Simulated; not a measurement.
# Cd2O6Ga2, a composed functional: a self-consistent calculation at fixed positions

Program: an electronic-structure code (development build), plane waves with its own PAW datasets. The cell is a known structure type with other elements put in, at an estimated volume. It was generated, and needn't be a real material.

## Input

Lengths are in Å, energies in eV and positions fractional. Keys for the starting density, mixing and convergence are left out.

```yaml
crystal:
  lattice:
    - [2.715884, 4.704043, 0.0]
    - [-2.715884, 4.704043, 0.0]
    - [0.0, -3.136029, 5.634083]
  atoms:
    - { symbol: Cd, position: [0.0, 0.0, 0.0] }
    - { symbol: Cd, position: [0.5, 0.5, 0.5] }
    - { symbol: O, position: [0.95, 0.25, 0.75] }
    - { symbol: O, position: [0.55, 0.95, 0.75] }
    - { symbol: O, position: [0.25, 0.55, 0.75] }
    - { symbol: O, position: [0.05, 0.75, 0.25] }
    - { symbol: O, position: [0.45, 0.05, 0.25] }
    - { symbol: O, position: [0.75, 0.45, 0.25] }
    - { symbol: Ga, position: [0.25, 0.25, 0.75] }
    - { symbol: Ga, position: [0.75, 0.75, 0.25] }
kpoints:
  mp_grid: { grid: [2, 2, 2], shift: [0, 0, 0] }
magnetization:
  spin_polarized: false
scf:
  occupations: { method: methfessel_paxton, width: 0.0236 }
hamiltonian:
  pseudopotentials: { kind: paw }
  xc:
    exchange: hjs_pbesol
    correlation: pbesol
    exx: { coeff: 0.263, omega: 0.207 }
basis:
  ecutwfc: 420
```

## Result

The hybrid ran on the mesh above. Its free energy and density were then corrected to a 4×4×3 mesh, by adding the change that a PBEsol run showed between the two meshes.

- Free energy: -27293.8179 eV per cell, -2729.3818 eV per atom (its zero depends on the PAW datasets)
- Valence electrons: 102
- k-points at the start of the run: 4
- Spin: not polarised

Electrons near each atom are the smooth valence density's integral over a sphere (radii in Å: Cd 1.40, O 0.95, Ga 1.40). The spheres may overlap, only waves up to 11 Å⁻¹ are summed, and the values aren't ionic charges.

| Atom | Electrons |
|---|---|
| Cd 1 | 18.45 |
| Cd 2 | 18.45 |
| O 3 | 5.72 |
| O 4 | 5.72 |
| O 5 | 5.72 |
| O 6 | 5.72 |
| O 7 | 5.72 |
| O 8 | 5.72 |
| Ga 9 | 14.90 |
| Ga 10 | 14.90 |

Long-wave Fourier components of the smooth valence density, as its integral over the cell times exp(-iG·r), in electrons:

| h k l | d, Å | Re | Im |
|---|---|---|---|
| 1 1 0 | 4.110 | 7.03 | 0.00 |
| 1 0 -1 | 4.110 | 7.02 | 0.00 |
| 0 1 -1 | 4.110 | 7.02 | 0.00 |
| 1 0 1 | 3.143 | 49.5 | 0.00 |
| 1 1 -2 | 3.143 | 49.4 | 0.00 |
| 0 1 1 | 3.143 | 49.5 | 0.00 |
| 0 0 2 | 2.817 | -17.6 | 0.00 |
| 2 1 -1 | 2.716 | 30.0 | 0.00 |
| 1 2 -1 | 2.716 | 30.0 | 0.00 |
| 1 -1 0 | 2.716 | 30.0 | 0.00 |
| 2 1 -2 | 2.446 | -19.1 | 0.00 |
| 1 2 0 | 2.446 | -19.1 | 0.00 |
| 1 2 -2 | 2.446 | 19.1 | 0.00 |
| 2 1 0 | 2.446 | 19.1 | 0.00 |

This state isn't known to be the ground state.
